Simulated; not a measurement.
# HoS2Tl, PBE: a self-consistent calculation at fixed positions

Program: an electronic-structure code (development build), plane waves with its own PAW datasets. The cell is a known structure type with other elements put in, then strained and with its atoms displaced. It was generated, and needn't be a real material.

## Input

Lengths are in Å, energies in eV and positions fractional. Keys for the starting density, mixing and convergence are left out.

```yaml
crystal:
  lattice:
    - [1.942806, 3.309359, -0.02092]
    - [-1.948244, 3.312499, -0.037931]
    - [0.0339, -2.271376, 7.38712]
  atoms:
    - { symbol: Ho, position: [0.512656, 0.493568, 0.517746] }
    - { symbol: S, position: [0.214712, 0.24543, 0.684367] }
    - { symbol: S, position: [0.819586, 0.756768, 0.311614] }
    - { symbol: Tl, position: [0.997157, 0.035559, 0.999626] }
kpoints:
  mp_grid: { grid: [5, 5, 3], shift: [0.0, 0.5, 0.0] }
magnetization:
  spin_polarized: true
scf:
  occupations: { method: fermi_dirac }
hamiltonian:
  pseudopotentials: { kind: paw }
  xc: pbe
basis:
  ecutwfc: 420
```

## Result

- Free energy: -24572.6716 eV per cell, -6143.1679 eV per atom (its zero depends on the PAW datasets)
- Energy extrapolated to zero smearing: -24572.6581 eV per cell
- Valence electrons: 46
- k-points at the start of the run: 38
- Spin: collinear
- Total spin moment of the cell: about 3.9 μB

Electrons near each atom are the smooth valence density's integral over a sphere (radii in Å: Ho 1.40, S 1.32, Tl 1.40). The spheres may overlap, only waves up to 11 Å⁻¹ are summed, and the values aren't ionic charges. The spin moments are the program's own, from other spheres that don't overlap.

| Atom | Electrons | Spin moment, μB |
|---|---|---|
| Ho 1 | 19.06 | 3.78 |
| S 2 | 5.53 | 0.03 |
| S 3 | 5.39 | 0.05 |
| Tl 4 | 11.16 | 0.00 |

Long-wave Fourier components of the smooth valence density, as its integral over the cell times exp(-iG·r), in electrons:

| h k l | d, Å | Re | Im |
|---|---|---|---|
| 0 0 1 | 7.366 | -11.7 | 2.06 |
| 0 0 2 | 3.683 | 18.2 | -3.45 |
| 1 0 0 | 3.314 | -4.60 | 1.03 |
| 0 1 0 | 3.311 | -6.65 | -2.28 |
| 1 1 -1 | 3.283 | -6.58 | -2.61 |
| 0 1 -1 | 3.227 | 15.6 | 0.60 |
| 1 0 -1 | 3.209 | 15.5 | 1.28 |
| 1 1 0 | 3.156 | 15.7 | -1.39 |
| 1 0 1 | 2.864 | 23.0 | -2.66 |
| 1 1 -2 | 2.862 | 23.7 | 0.36 |
| 0 1 1 | 2.848 | 23.8 | -2.31 |
| 0 1 -2 | 2.695 | -3.03 | -4.73 |
| 1 0 -2 | 2.673 | -4.24 | -1.96 |
| 1 1 1 | 2.628 | -3.42 | 0.34 |

This state isn't known to be the ground state. An open f shell has many self-consistent states, and a run often ends in a higher one.
